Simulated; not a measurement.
# SrTl2, a composed functional: a self-consistent calculation at fixed positions

Program: an electronic-structure code (development build), plane waves with its own PAW datasets. The cell is a crystal's, with a point defect. It was generated, and needn't be a real material.

## Input

Lengths are in Å, energies in eV and positions fractional. Keys for the starting density, mixing and convergence are left out.

```yaml
crystal:
  lattice:
    - [4.12572, -0.146105, -3.938515]
    - [-0.023544, 4.090443, 0.122562]
    - [4.30843, 0.099018, 4.121225]
  atoms:
    - { symbol: Sr, position: [0.500139, 0.032283, 0.506359] }
    - { symbol: Tl, position: [0.993578, 0.489314, 0.478391] }
    - { symbol: Tl, position: [0.481001, 0.51497, 0.998881] }
kpoints:
  mp_grid: { grid: [3, 5, 3], shift: [0.5, 0.0, 0.0] }
magnetization:
  spin_polarized: false
scf:
  occupations: { method: gaussian, width: 0.1757 }
  lower_state_search: "off"
hamiltonian:
  pseudopotentials: { kind: paw }
  xc: { exchange: r2scan, correlation: pbesol }
basis:
  ecutwfc: 500
```

## Result

- Free energy: -26507.5333 eV per cell, -8835.8444 eV per atom (its zero depends on the PAW datasets)
- Energy extrapolated to zero smearing: -26507.5149 eV per cell
- Valence electrons: 36
- k-points at the start of the run: 23
- Spin: not polarised

Electrons near each atom are the smooth valence density's integral over a sphere (radii in Å: Sr 1.40, Tl 1.40). The spheres may overlap, only waves up to 11 Å⁻¹ are summed, and the values aren't ionic charges.

| Atom | Electrons |
|---|---|
| Sr 1 | 7.98 |
| Tl 2 | 11.23 |
| Tl 3 | 11.20 |

Long-wave Fourier components of the smooth valence density, as its integral over the cell times exp(-iG·r), in electrons:

| h k l | d, Å | Re | Im |
|---|---|---|---|
| 0 0 1 | 5.953 | -7.68 | -1.10 |
| 1 0 0 | 5.692 | -7.53 | -0.84 |
| 1 0 1 | 4.214 | -11.9 | -3.03 |
| 0 1 0 | 4.085 | -12.0 | -0.99 |
| 1 0 -1 | 4.021 | -11.7 | 0.08 |
| 0 1 1 | 3.425 | -5.12 | 3.52 |
| 1 -1 0 | 3.404 | -5.20 | 0.81 |
| 0 1 -1 | 3.314 | -4.85 | 1.08 |
| 1 1 0 | 3.240 | -4.69 | 0.39 |
| 0 0 2 | 2.977 | 18.1 | 1.62 |
| 1 -1 -1 | 2.957 | 17.7 | 1.37 |
| 1 -1 1 | 2.953 | 17.8 | 2.92 |
| 1 1 1 | 2.913 | 17.4 | 0.76 |
| 2 0 0 | 2.846 | 17.1 | 2.10 |

This state isn't known to be the ground state.
